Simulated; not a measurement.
# WSr2O6Co, r2SCAN +U: a self-consistent calculation at fixed positions

Program: an electronic-structure code (development build), plane waves with its own PAW datasets. The cell matches entry 1541622 of the Crystallography Open Database, at 0.961 times its volume per atom.

## Input

Lengths are in Å, energies in eV and positions fractional. Keys for the starting density, mixing and convergence are left out.

```yaml
crystal:
  lattice:
    - [0.0, 3.89942379, 3.89942379]
    - [3.89942379, 0.0, 3.89942379]
    - [3.89942379, 3.89942379, 0.0]
  atoms:
    - { symbol: W, position: [0.0, 0.0, 0.0], spin: 1.0 }
    - { symbol: Sr, position: [0.25, 0.25, 0.25] }
    - { symbol: Sr, position: [0.75, 0.75, 0.75] }
    - { symbol: O, position: [0.75, 0.25, 0.25] }
    - { symbol: O, position: [0.25, 0.75, 0.25] }
    - { symbol: O, position: [0.25, 0.75, 0.75] }
    - { symbol: O, position: [0.75, 0.25, 0.75] }
    - { symbol: O, position: [0.25, 0.25, 0.75] }
    - { symbol: O, position: [0.75, 0.75, 0.25] }
    - { symbol: Co, position: [0.5, 0.5, 0.5], spin: -3.0 }
kpoints:
  mp_grid: { grid: [4, 4, 4], shift: [0.0, 0.0, 0.0] }
magnetization:
  spin_polarized: true
scf:
  occupations: { method: cold, width: 0.0221 }
hamiltonian:
  pseudopotentials: { kind: paw }
  xc: r2scan
  hubbard:
    projectors: all-electron-ortho-atomic
    sites: [{ species: Co, l: d, u_eff: 3.31 }]
total_charge: -1
basis:
  ecutwfc: 500
```

## Result

- Free energy: -26046.0126 eV per cell, -2604.6013 eV per atom (its zero depends on the PAW datasets)
- Energy extrapolated to zero smearing: -26046.0127 eV per cell
- Valence electrons: 88
- k-points at the start of the run: 36 (the crystal's symmetry wasn't imposed)
- Spin: collinear
- Total spin moment of the cell: about -2.0 μB

Electrons near each atom are the smooth valence density's integral over a sphere (radii in Å: W 1.40, Sr 1.40, O 0.95, Co 1.39). The spheres may overlap, only waves up to 11 Å⁻¹ are summed, and the values aren't ionic charges. The spin moments are the program's own, from other spheres that don't overlap.

| Atom | Electrons | Spin moment, μB |
|---|---|---|
| W 1 | 13.53 | 0.37 |
| Sr 2 | 8.08 | 0.01 |
| Sr 3 | 8.08 | 0.01 |
| O 4 | 5.84 | -0.02 |
| O 5 | 5.84 | -0.02 |
| O 6 | 5.84 | -0.02 |
| O 7 | 5.84 | -0.02 |
| O 8 | 5.84 | -0.02 |
| O 9 | 5.84 | -0.02 |
| Co 10 | 17.52 | -2.50 |

Eigenvalues of the Hubbard occupation matrices (spin up; spin down):

- Co 10 3d: 0.13 0.13 0.13 0.98 0.98; 0.99 0.99 0.99 0.99 0.99

Long-wave Fourier components of the smooth valence density, as its integral over the cell times exp(-iG·r), in electrons:

| h k l | d, Å | Re | Im |
|---|---|---|---|
| 0 1 0 | 4.503 | -4.48 | 0.00 |
| 1 0 0 | 4.503 | -4.48 | 0.00 |
| 0 0 1 | 4.503 | -4.52 | 0.00 |
| 1 1 1 | 4.503 | -4.48 | 0.00 |
| 1 1 0 | 3.899 | 21.3 | 0.00 |
| 0 1 1 | 3.899 | 21.3 | 0.00 |
| 1 0 1 | 3.899 | 21.3 | 0.00 |
| 0 1 -1 | 2.757 | 18.2 | 0.00 |
| 1 0 -1 | 2.757 | 18.2 | 0.00 |
| 1 -1 0 | 2.757 | 18.2 | 0.00 |
| 1 2 1 | 2.757 | 18.2 | 0.00 |
| 2 1 1 | 2.757 | 18.2 | 0.00 |
| 1 1 2 | 2.757 | 18.2 | 0.00 |
| 1 -1 1 | 2.351 | -5.62 | 0.00 |

This state isn't known to be the ground state.
